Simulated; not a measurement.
# Au2Sc, r2SCAN: a self-consistent calculation at fixed positions

Program: an electronic-structure code (development build), plane waves with its own PAW datasets. The cell is a known structure type with other elements put in, at an estimated volume. It was generated, and needn't be a real material.

## Input

Lengths are in Å, energies in eV and positions fractional. Keys for the starting density, mixing and convergence are left out.

```yaml
crystal:
  lattice:
    - [0.0, 4.13434, 0.0]
    - [4.13434, 0.0, 0.0]
    - [2.06717, 2.06717, -4.917736]
  atoms:
    - { symbol: Au, position: [0.75, 0.25, 0.5] }
    - { symbol: Au, position: [0.25, 0.75, 0.5] }
    - { symbol: Sc, position: [0.0, 0.0, 0.0] }
kpoints:
  mp_grid: { grid: [5, 5, 4], shift: [0.0, 0.0, 0.0] }
magnetization:
  spin_polarized: false
scf:
  occupations: { method: fermi_dirac }
  lower_state_search: "off"
hamiltonian:
  pseudopotentials: { kind: paw }
  xc: r2scan
basis:
  ecutwfc: 500
```

## Result

- Free energy: -28467.7429 eV per cell, -9489.2476 eV per atom (its zero depends on the PAW datasets)
- Energy extrapolated to zero smearing: -28467.6903 eV per cell
- Valence electrons: 49
- k-points at the start of the run: 33
- Spin: not polarised

Electrons near each atom are the smooth valence density's integral over a sphere (radii in Å: Au 1.40, Sc 1.40). The spheres may overlap, only waves up to 11 Å⁻¹ are summed, and the values aren't ionic charges.

| Atom | Electrons |
|---|---|
| Au 1 | 17.73 |
| Au 2 | 17.73 |
| Sc 3 | 9.12 |

Long-wave Fourier components of the smooth valence density, as its integral over the cell times exp(-iG·r), in electrons:

| h k l | d, Å | Re | Im |
|---|---|---|---|
| 0 0 1 | 4.918 | -23.1 | 0.00 |
| 0 1 0 | 3.811 | 7.30 | 0.00 |
| 0 1 1 | 3.811 | 7.30 | 0.00 |
| 1 0 0 | 3.811 | 7.30 | 0.00 |
| 1 0 1 | 3.811 | 7.30 | 0.00 |
| 1 1 1 | 2.923 | -16.8 | 0.00 |
| 1 -1 0 | 2.923 | -16.8 | 0.00 |
| 0 1 2 | 2.569 | 5.39 | 0.00 |
| 0 1 -1 | 2.569 | 5.39 | 0.00 |
| 1 0 2 | 2.569 | 5.39 | 0.00 |
| 1 0 -1 | 2.569 | 5.39 | 0.00 |
| 1 1 0 | 2.513 | 24.8 | 0.00 |
| 1 1 2 | 2.513 | 24.8 | 0.00 |
| 1 -1 1 | 2.513 | 24.8 | 0.00 |

This state isn't known to be the ground state.
